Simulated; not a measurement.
# SC6H8, PBE: a self-consistent calculation at fixed positions

Program: an electronic-structure code (development build), plane waves with its own PAW datasets. The system is an isolated atom, molecule or cluster in a periodic box.

## Input

Lengths are in Å, energies in eV and positions fractional. Keys for the starting density, mixing and convergence are left out.

```yaml
crystal:
  lattice:
    - [15.580413, 0.0, 0.0]
    - [0.0, 13.81006, 0.0]
    - [0.0, 0.0, 12.689835]
  atoms:
    - { symbol: S, position: [0.346686422, 0.512752482, 0.381744756] }
    - { symbol: C, position: [0.428569203, 0.580815986, 0.450381801] }
    - { symbol: C, position: [0.496025681, 0.530660904, 0.491140438] }
    - { symbol: C, position: [0.567532545, 0.588464456, 0.545604159] }
    - { symbol: C, position: [0.632037511, 0.500163522, 0.57214508] }
    - { symbol: C, position: [0.601921615, 0.416737698, 0.542464123] }
    - { symbol: C, position: [0.514206009, 0.419611364, 0.479243035] }
    - { symbol: H, position: [0.310921028, 0.469437304, 0.467505443] }
    - { symbol: H, position: [0.423411018, 0.649221073, 0.465911522] }
    - { symbol: H, position: [0.544672834, 0.61324227, 0.615761384] }
    - { symbol: H, position: [0.601722751, 0.637262577, 0.496794865] }
    - { symbol: H, position: [0.689078972, 0.50935837, 0.618255244] }
    - { symbol: H, position: [0.637135704, 0.350778927, 0.547746323] }
    - { symbol: H, position: [0.525596861, 0.401092852, 0.399527618] }
    - { symbol: H, position: [0.469237751, 0.383323703, 0.521178326] }
kpoints:
  mp_grid: { grid: [1, 1, 1], shift: [0.0, 0.0, 0.0] }
magnetization:
  spin_polarized: false
scf:
  occupations: { method: fermi_dirac }
  lower_state_search: "off"
hamiltonian:
  pseudopotentials: { kind: paw }
  xc: pbe
basis:
  ecutwfc: 420
```

## Result

- Free energy: -2533.0665 eV per cell, -168.8711 eV per atom (its zero depends on the PAW datasets)
- Energy extrapolated to zero smearing: -2533.0665 eV per cell
- Valence electrons: 38
- k-points at the start of the run: 1
- Spin: not polarised

Electrons near each atom are the smooth valence density's integral over a sphere (radii in Å: S 1.32, C 1.06, H 0.66). The spheres may overlap, only waves up to 11 Å⁻¹ are summed, and the values aren't ionic charges.

| Atom | Electrons |
|---|---|
| S 1 | 5.64 |
| C 2 | 4.58 |
| C 3 | 4.51 |
| C 4 | 4.65 |
| C 5 | 4.60 |
| C 6 | 4.65 |
| C 7 | 4.65 |
| H 8 | 0.75 |
| H 9 | 1.04 |
| H 10 | 0.97 |
| H 11 | 0.91 |
| H 12 | 0.89 |
| H 13 | 0.90 |
| H 14 | 0.91 |
| H 15 | 0.98 |

Long-wave Fourier components of the smooth valence density, as its integral over the cell times exp(-iG·r), in electrons:

| h k l | d, Å | Re | Im |
|---|---|---|---|
| 1 0 0 | 15.580 | -29.9 | 1.66 |
| 0 1 0 | 13.810 | -33.0 | 1.37 |
| 0 0 1 | 12.690 | -33.5 | -1.36 |
| 1 1 0 | 10.335 | 27.5 | -2.24 |
| 1 -1 0 | 10.335 | 23.9 | 0.22 |
| 1 0 1 | 9.839 | 19.8 | -1.59 |
| 1 0 -1 | 9.839 | 33.9 | -2.96 |
| 0 1 1 | 9.344 | 29.3 | 0.34 |
| 0 1 -1 | 9.344 | 28.7 | -2.51 |
| 1 1 1 | 8.013 | -18.1 | 1.39 |
| 1 1 -1 | 8.013 | -31.0 | 3.92 |
| 1 -1 1 | 8.013 | -14.9 | 0.38 |
| 1 -1 -1 | 8.013 | -27.9 | 0.85 |
| 2 0 0 | 7.790 | 12.7 | -4.06 |

This state isn't known to be the ground state.
